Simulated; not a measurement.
# Cd2V4O8, a composed functional: a self-consistent calculation at fixed positions

Program: an electronic-structure code (development build), plane waves with its own PAW datasets. The cell is a slab in vacuum. It was generated, and needn't be a real material.

## Input

Lengths are in Å, energies in eV and positions fractional. Keys for the starting density, mixing and convergence are left out.

```yaml
crystal:
  lattice:
    - [6.01246, 0.0, 0.0]
    - [0.020814, 8.473066, 0.0]
    - [0.0, 0.0, 11.951106]
  atoms:
    - { symbol: Cd, position: [0.903571, 0.113503, 0.05119] }
    - { symbol: Cd, position: [0.383454, 0.347196, 0.069278] }
    - { symbol: V, position: [0.141504, 0.746236, 0.043431] }
    - { symbol: V, position: [0.905584, 0.482079, 0.18625] }
    - { symbol: V, position: [0.645639, 0.741127, 0.046351] }
    - { symbol: V, position: [0.399943, 0.997127, 0.203021] }
    - { symbol: O, position: [0.699081, 0.504865, 0.069328] }
    - { symbol: O, position: [0.408033, 0.734331, 0.145226] }
    - { symbol: O, position: [0.096595, 0.496065, 0.063479] }
    - { symbol: O, position: [0.90458, 0.25895, 0.197231] }
    - { symbol: O, position: [0.406311, 0.214261, 0.197938] }
    - { symbol: O, position: [0.582683, 0.963452, 0.053373] }
    - { symbol: O, position: [0.906977, 0.698916, 0.160493] }
    - { symbol: O, position: [0.17705, 0.971693, 0.052017] }
kpoints:
  mp_grid: { grid: [3, 2, 1], shift: [0.0, 0.0, 0.0] }
magnetization:
  spin_polarized: false
scf:
  occupations: { method: fermi_dirac, width: 0.0108 }
  lower_state_search: "off"
hamiltonian:
  pseudopotentials: { kind: paw }
  xc:
    exchange: { pbe: { weight: 1.0, kappa: 0.672, mu: 0.1838 } }
    correlation: { pbe: { weight: 1.0, beta: 0.0413 } }
basis:
  ecutwfc: 420
```

## Result

- Free energy: -32608.4526 eV per cell, -2329.1752 eV per atom (its zero depends on the PAW datasets)
- Energy extrapolated to zero smearing: -32608.4465 eV per cell
- Valence electrons: 140
- k-points at the start of the run: 4
- Spin: not polarised

Electrons near each atom are the smooth valence density's integral over a sphere (radii in Å: Cd 1.40, V 1.40, O 0.95). The spheres may overlap, only waves up to 11 Å⁻¹ are summed, and the values aren't ionic charges.

| Atom | Electrons |
|---|---|
| Cd 1 | 18.78 |
| Cd 2 | 18.91 |
| V 3 | 12.33 |
| V 4 | 13.07 |
| V 5 | 12.59 |
| V 6 | 12.11 |
| O 7 | 5.61 |
| O 8 | 5.62 |
| O 9 | 5.63 |
| O 10 | 5.54 |
| O 11 | 5.64 |
| O 12 | 5.56 |
| O 13 | 5.66 |
| O 14 | 5.61 |

Long-wave Fourier components of the smooth valence density, as its integral over the cell times exp(-iG·r), in electrons:

| h k l | d, Å | Re | Im |
|---|---|---|---|
| 0 0 1 | 11.951 | 101 | -74.2 |
| 0 1 0 | 8.473 | 0.87 | -2.67 |
| 0 1 1 | 6.912 | -4.81 | 3.86 |
| 0 1 -1 | 6.912 | 6.27 | 0.13 |
| 1 0 0 | 6.012 | 2.24 | -1.90 |
| 0 0 2 | 5.976 | 31.2 | -83.6 |
| 1 0 1 | 5.371 | 1.53 | -0.34 |
| 1 0 -1 | 5.371 | 4.51 | -1.59 |
| 1 1 0 | 4.909 | -8.57 | -5.19 |
| 1 -1 0 | 4.898 | -4.49 | -3.41 |
| 0 1 2 | 4.883 | 1.23 | 12.4 |
| 0 1 -2 | 4.883 | 4.74 | 2.74 |
| 1 1 1 | 4.541 | -5.83 | 17.2 |
| 1 1 -1 | 4.541 | 12.1 | -11.5 |

This state isn't known to be the ground state.
